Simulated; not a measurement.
# Pb2Sb4, a composed functional: a self-consistent calculation at fixed positions

Program: an electronic-structure code (development build), plane waves with its own PAW datasets. The cell is a known structure type with other elements put in, then strained and with its atoms displaced. It was generated, and needn't be a real material.

## Input

Lengths are in Å, energies in eV and positions fractional. Keys for the starting density, mixing and convergence are left out.

```yaml
crystal:
  lattice:
    - [-0.009696, 4.340736, 4.342101]
    - [4.311277, 0.003909, 4.328496]
    - [4.317219, 4.333073, -0.002033]
  atoms:
    - { symbol: Pb, position: [0.00256, 0.990942, 0.014439] }
    - { symbol: Pb, position: [0.249065, 0.251916, 0.241503] }
    - { symbol: Sb, position: [0.631404, 0.620206, 0.61976] }
    - { symbol: Sb, position: [0.132161, 0.625693, 0.617278] }
    - { symbol: Sb, position: [0.626547, 0.631252, 0.119458] }
    - { symbol: Sb, position: [0.619205, 0.122297, 0.625874] }
kpoints:
  mp_grid: { grid: [2, 2, 2], shift: [0, 0, 0] }
magnetization:
  spin_polarized: false
scf:
  occupations: { method: fermi_dirac }
hamiltonian:
  pseudopotentials: { kind: paw }
  xc: { preset: r2scan0, exx: 0.266 }
basis:
  ecutwfc: 500
```

## Result

The hybrid ran on the mesh above. Its free energy and density were then corrected to a 4×4×4 mesh, by adding the change that an r2SCAN run showed between the two meshes.

- Free energy: -49830.7972 eV per cell, -8305.1329 eV per atom (its zero depends on the PAW datasets)
- Valence electrons: 88
- k-points at the start of the run: 8
- Spin: not polarised

Electrons near each atom are the smooth valence density's integral over a sphere (radii in Å: Pb 1.40, Sb 1.40). The spheres may overlap, only waves up to 11 Å⁻¹ are summed, and the values aren't ionic charges.

| Atom | Electrons |
|---|---|
| Pb 1 | 11.86 |
| Pb 2 | 11.87 |
| Sb 3 | 13.08 |
| Sb 4 | 13.08 |
| Sb 5 | 13.08 |
| Sb 6 | 13.08 |

Long-wave Fourier components of the smooth valence density, as its integral over the cell times exp(-iG·r), in electrons:

| h k l | d, Å | Re | Im |
|---|---|---|---|
| 1 0 0 | 5.012 | -6.44 | 5.80 |
| 0 0 1 | 5.000 | -6.05 | 4.92 |
| 1 1 1 | 4.997 | -6.67 | -6.86 |
| 0 1 0 | 4.991 | -6.12 | 7.09 |
| 1 1 0 | 4.336 | -0.71 | 0.45 |
| 1 0 1 | 4.335 | -0.10 | -1.65 |
| 0 1 1 | 4.319 | 1.16 | -0.72 |
| 2 1 1 | 3.070 | 15.1 | 1.02 |
| 1 0 -1 | 3.066 | 15.1 | 1.16 |
| 0 1 -1 | 3.062 | 15.1 | 0.58 |
| 1 -1 0 | 3.061 | 15.0 | -0.60 |
| 1 1 2 | 3.058 | 15.0 | -0.18 |
| 1 2 1 | 3.055 | 15.1 | -1.25 |
| 2 1 0 | 2.619 | 19.1 | 16.0 |

This state isn't known to be the ground state.
